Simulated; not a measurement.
# Ge2Lu2Au2, BLYP: a self-consistent calculation at fixed positions

Program: an electronic-structure code (development build), plane waves with its own PAW datasets. The cell is strained, with displaced atoms. It was generated, and needn't be a real material.

## Input

Lengths are in Å, energies in eV and positions fractional. Keys for the starting density, mixing and convergence are left out.

```yaml
crystal:
  lattice:
    - [4.25265, 0.023442, 0.04389]
    - [-2.106024, 3.768924, 0.015123]
    - [0.071326, 0.069557, 6.944558]
  atoms:
    - { symbol: Ge, position: [0.259996, 0.672071, 0.284882] }
    - { symbol: Ge, position: [0.637803, 0.304812, 0.759336] }
    - { symbol: Lu, position: [0.047699, 0.95275, 0.962346] }
    - { symbol: Lu, position: [0.917458, 0.942889, 0.536475] }
    - { symbol: Au, position: [0.329192, 0.700653, 0.692403] }
    - { symbol: Au, position: [0.613297, 0.309528, 0.210406] }
kpoints:
  mp_grid: { grid: [5, 5, 3], shift: [0.5, 0.0, 0.0] }
magnetization:
  spin_polarized: false
scf:
  occupations: { method: cold, width: 0.0274 }
  lower_state_search: "off"
hamiltonian:
  pseudopotentials: { kind: paw }
  xc: blyp
basis:
  ecutwfc: 420
```

## Result

- Free energy: -64474.6768 eV per cell, -10745.7795 eV per atom (its zero depends on the PAW datasets)
- Energy extrapolated to zero smearing: -64474.6765 eV per cell
- Valence electrons: 116
- k-points at the start of the run: 38
- Spin: not polarised

Electrons near each atom are the smooth valence density's integral over a sphere (radii in Å: Ge 1.40, Lu 1.40, Au 1.40). The spheres may overlap, only waves up to 11 Å⁻¹ are summed, and the values aren't ionic charges.

| Atom | Electrons |
|---|---|
| Ge 1 | 13.27 |
| Ge 2 | 13.55 |
| Lu 3 | 23.12 |
| Lu 4 | 23.28 |
| Au 5 | 18.45 |
| Au 6 | 18.12 |

Long-wave Fourier components of the smooth valence density, as the integral over the cell of the density times exp(-iG·r), in electrons:

| h k l | d, Å | Re | Im |
|---|---|---|---|
| 0 0 1 | 6.942 | -3.94 | 10.2 |
| 0 1 0 | 3.780 | 18.5 | 12.1 |
| 1 0 0 | 3.723 | 10.2 | -1.77 |
| 1 -1 0 | 3.689 | 6.13 | -14.5 |
| 0 0 2 | 3.471 | -8.08 | -9.03 |
| 0 1 1 | 3.348 | -5.73 | -0.76 |
| 1 0 1 | 3.319 | 0.83 | -0.01 |
| 0 1 -1 | 3.293 | 8.30 | -20.9 |
| 1 -1 1 | 3.269 | -3.41 | -13.6 |
| 1 -1 -1 | 3.247 | 4.95 | -27.3 |
| 1 0 -1 | 3.244 | 1.19 | -10.5 |
| 0 1 2 | 2.582 | 38.5 | 13.2 |
| 1 0 2 | 2.574 | 47.5 | 11.6 |
| 1 -1 2 | 2.538 | 48.3 | 2.15 |

This state isn't known to be the ground state.
